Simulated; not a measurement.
# Cs2Cl2, r2SCAN: a self-consistent calculation at fixed positions

Program: an electronic-structure code (development build), plane waves with its own PAW datasets. The cell is strained, with displaced atoms. It was generated, and needn't be a real material.

## Input

Lengths are in Å, energies in eV and positions fractional. Keys for the starting density, mixing and convergence are left out.

```yaml
crystal:
  lattice:
    - [-3.431892, 7.119201, 3.461518]
    - [3.565817, 0.018933, 3.557578]
    - [3.526285, 3.577565, 0.058465]
  atoms:
    - { symbol: Cs, position: [0.005058, 0.030907, 0.961636] }
    - { symbol: Cs, position: [0.486345, 0.535929, 0.965274] }
    - { symbol: Cl, position: [0.265812, 0.730747, 0.491364] }
    - { symbol: Cl, position: [0.758403, 0.296972, 0.473109] }
kpoints:
  mp_grid: { grid: [3, 4, 5], shift: [0.0, 0.5, 0.0] }
magnetization:
  spin_polarized: false
scf:
  occupations: { method: cold, width: 0.0831 }
  lower_state_search: "off"
hamiltonian:
  pseudopotentials: { kind: paw }
  xc: r2scan
basis:
  ecutwfc: 500
```

## Result

- Free energy: -13547.7692 eV per cell, -3386.9423 eV per atom (its zero depends on the PAW datasets)
- Energy extrapolated to zero smearing: -13547.7692 eV per cell
- Valence electrons: 32
- k-points at the start of the run: 30
- Spin: not polarised

Electrons near each atom are the smooth valence density's integral over a sphere (radii in Å: Cs 1.40, Cl 1.28). The spheres may overlap, only waves up to 11 Å⁻¹ are summed, and the values aren't ionic charges.

| Atom | Electrons |
|---|---|
| Cs 1 | 6.68 |
| Cs 2 | 6.69 |
| Cl 3 | 6.23 |
| Cl 4 | 6.21 |

Long-wave Fourier components of the smooth valence density, as its integral over the cell times exp(-iG·r), in electrons:

| h k l | d, Å | Re | Im |
|---|---|---|---|
| 1 0 0 | 8.048 | -0.29 | -0.82 |
| 0 1 1 | 4.285 | 1.56 | 0.32 |
| 1 0 1 | 4.279 | 0.96 | -0.43 |
| 0 1 0 | 4.262 | -2.12 | 0.34 |
| 1 1 1 | 4.128 | -0.34 | 0.97 |
| 1 -1 0 | 4.099 | -0.46 | 2.14 |
| 0 0 1 | 4.037 | -0.64 | 1.05 |
| 2 0 0 | 4.024 | -0.43 | 2.00 |
| 2 0 1 | 3.564 | 16.6 | 1.87 |
| 1 -1 -1 | 3.511 | 16.4 | -0.81 |
| 1 1 0 | 3.503 | 16.2 | -2.82 |
| 2 1 1 | 3.265 | -0.78 | -0.53 |
| 2 -1 0 | 3.247 | 2.22 | -1.03 |
| 1 0 -1 | 3.178 | -0.36 | -0.41 |

This state isn't known to be the ground state.
